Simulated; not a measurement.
# TbIrO6Ba2, PBE: a self-consistent calculation at fixed positions

Program: an electronic-structure code (development build), plane waves with its own PAW datasets. The cell is disordered. It was generated, and needn't be a real material.

## Input

Lengths are in Å, energies in eV and positions fractional. Keys for the starting density, mixing and convergence are left out.

```yaml
crystal:
  lattice:
    - [4.853947, -1.138032, 1.096847]
    - [0.463685, 5.093371, -0.170617]
    - [0.297613, 0.743546, 5.950168]
  atoms:
    - { symbol: Tb, position: [0.102848, 0.634084, 0.035858] }
    - { symbol: Ir, position: [0.276611, 0.438997, 0.481399] }
    - { symbol: O, position: [0.703292, 0.485571, 0.353155] }
    - { symbol: O, position: [0.148492, 0.065452, 0.732232] }
    - { symbol: O, position: [0.237869, 0.79399, 0.626948] }
    - { symbol: O, position: [0.168392, 0.83485, 0.371214] }
    - { symbol: O, position: [0.647539, 0.799993, 0.274581] }
    - { symbol: O, position: [0.705393, 0.253463, 0.567568] }
    - { symbol: Ba, position: [0.719762, 0.764335, 0.679908] }
    - { symbol: Ba, position: [0.507583, 0.1906, 0.064369] }
kpoints:
  mp_grid: { grid: [4, 4, 3], shift: [0.5, 0.0, 0.0] }
magnetization:
  spin_polarized: false
scf:
  occupations: { method: fermi_dirac }
  lower_state_search: "off"
hamiltonian:
  pseudopotentials: { kind: paw }
  xc: pbe
basis:
  ecutwfc: 420
```

## Result

- Free energy: -37166.3378 eV per cell, -3716.6338 eV per atom (its zero depends on the PAW datasets)
- Energy extrapolated to zero smearing: -37165.8860 eV per cell
- Valence electrons: 92
- k-points at the start of the run: 24
- Spin: not polarised

Electrons near each atom are the smooth valence density's integral over a sphere (radii in Å: Tb 1.40, Ir 1.40, O 0.95, Ba 1.40). The spheres may overlap, only waves up to 11 Å⁻¹ are summed, and the values aren't ionic charges.

| Atom | Electrons |
|---|---|
| Tb 1 | 16.99 |
| Ir 2 | 15.84 |
| O 3 | 5.59 |
| O 4 | 5.53 |
| O 5 | 5.64 |
| O 6 | 5.58 |
| O 7 | 5.55 |
| O 8 | 5.51 |
| Ba 9 | 7.57 |
| Ba 10 | 7.51 |

Long-wave Fourier components of the smooth valence density, as the integral over the cell of the density times exp(-iG·r), in electrons:

| h k l | d, Å | Re | Im |
|---|---|---|---|
| 0 0 1 | 5.787 | -12.9 | -3.81 |
| 0 1 0 | 5.020 | -14.6 | 13.7 |
| 1 0 0 | 4.892 | 2.31 | -15.7 |
| 1 0 1 | 4.303 | 11.0 | 4.97 |
| 0 1 1 | 4.069 | 6.93 | 15.3 |
| 1 -1 0 | 3.846 | -7.98 | -6.20 |
| 0 1 -1 | 3.565 | -0.88 | -2.48 |
| 1 -1 1 | 3.353 | -14.3 | -4.45 |
| 1 0 -1 | 3.347 | 5.59 | -2.84 |
| 1 1 0 | 3.239 | 3.36 | 16.2 |
| 1 1 1 | 3.188 | -3.43 | 11.4 |
| 1 -1 -1 | 3.072 | -12.1 | -10.3 |
| 0 0 2 | 2.894 | 12.2 | -6.24 |
| 1 0 2 | 2.818 | 2.96 | -15.9 |

This state isn't known to be the ground state. Spin polarisation was switched off, and a magnetic state may lie much lower.
